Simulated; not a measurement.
# Sc6RuTe2, r2SCAN: a self-consistent calculation at fixed positions

Program: an electronic-structure code (development build), plane waves with its own PAW datasets. The cell is a known structure type with other elements put in, then strained and with its atoms displaced. It was generated, and needn't be a real material.

## Input

Lengths are in Å, energies in eV and positions fractional. Keys for the starting density, mixing and convergence are left out.

```yaml
crystal:
  lattice:
    - [3.914583, 6.610232, -0.062136]
    - [-3.960873, 6.636957, -0.082564]
    - [0.010158, -0.041543, 3.907882]
  atoms:
    - { symbol: Sc, position: [0.247576, 0.76368, 0.994316] }
    - { symbol: Sc, position: [0.758798, 0.014295, 0.990829] }
    - { symbol: Sc, position: [0.004027, 0.245377, 0.983283] }
    - { symbol: Sc, position: [0.610672, 0.386133, 0.481311] }
    - { symbol: Sc, position: [0.382087, 0.002399, 0.48258] }
    - { symbol: Sc, position: [0.986051, 0.609741, 0.477448] }
    - { symbol: Ru, position: [0.010888, 0.99201, 0.505279] }
    - { symbol: Te, position: [0.341267, 0.327475, 0.00725] }
    - { symbol: Te, position: [0.662533, 0.66238, 0.001312] }
kpoints:
  mp_grid: { grid: [3, 3, 5], shift: [0.5, 0.0, 0.5] }
magnetization:
  spin_polarized: false
scf:
  occupations: { method: fermi_dirac, width: 0.0489 }
  lower_state_search: "off"
hamiltonian:
  pseudopotentials: { kind: paw }
  xc: r2scan
basis:
  ecutwfc: 500
```

## Result

- Free energy: -32730.9277 eV per cell, -3636.7697 eV per atom (its zero depends on the PAW datasets)
- Energy extrapolated to zero smearing: -32730.8934 eV per cell
- Valence electrons: 114
- k-points at the start of the run: 23
- Spin: not polarised

Electrons near each atom are the smooth valence density's integral over a sphere (radii in Å: Sc 1.40, Ru 1.40, Te 1.40). The spheres may overlap, only waves up to 11 Å⁻¹ are summed, and the values aren't ionic charges.

| Atom | Electrons |
|---|---|
| Sc 1 | 9.59 |
| Sc 2 | 9.57 |
| Sc 3 | 9.57 |
| Sc 4 | 9.45 |
| Sc 5 | 9.45 |
| Sc 6 | 9.40 |
| Ru 7 | 15.24 |
| Te 8 | 14.28 |
| Te 9 | 14.29 |

Long-wave Fourier components of the smooth valence density, as its integral over the cell times exp(-iG·r), in electrons:

| h k l | d, Å | Re | Im |
|---|---|---|---|
| 0 1 0 | 6.789 | 6.16 | -0.98 |
| 1 0 0 | 6.749 | 4.86 | -0.54 |
| 1 1 0 | 6.622 | 6.76 | -2.07 |
| 1 -1 0 | 3.938 | 17.3 | -6.11 |
| 0 0 1 | 3.907 | 11.0 | -1.54 |
| 1 2 0 | 3.862 | 20.4 | -1.13 |
| 2 1 0 | 3.840 | 14.4 | 1.49 |
| 0 1 -1 | 3.409 | -9.98 | -2.94 |
| 1 1 -1 | 3.397 | -9.39 | -1.53 |
| 0 2 0 | 3.395 | 2.27 | -0.19 |
| 1 0 -1 | 3.391 | -10.5 | -1.33 |
| 2 0 0 | 3.374 | 3.26 | 0.26 |
| 1 0 1 | 3.372 | -11.1 | 1.95 |
| 0 1 1 | 3.364 | -9.43 | 0.47 |

This state isn't known to be the ground state.
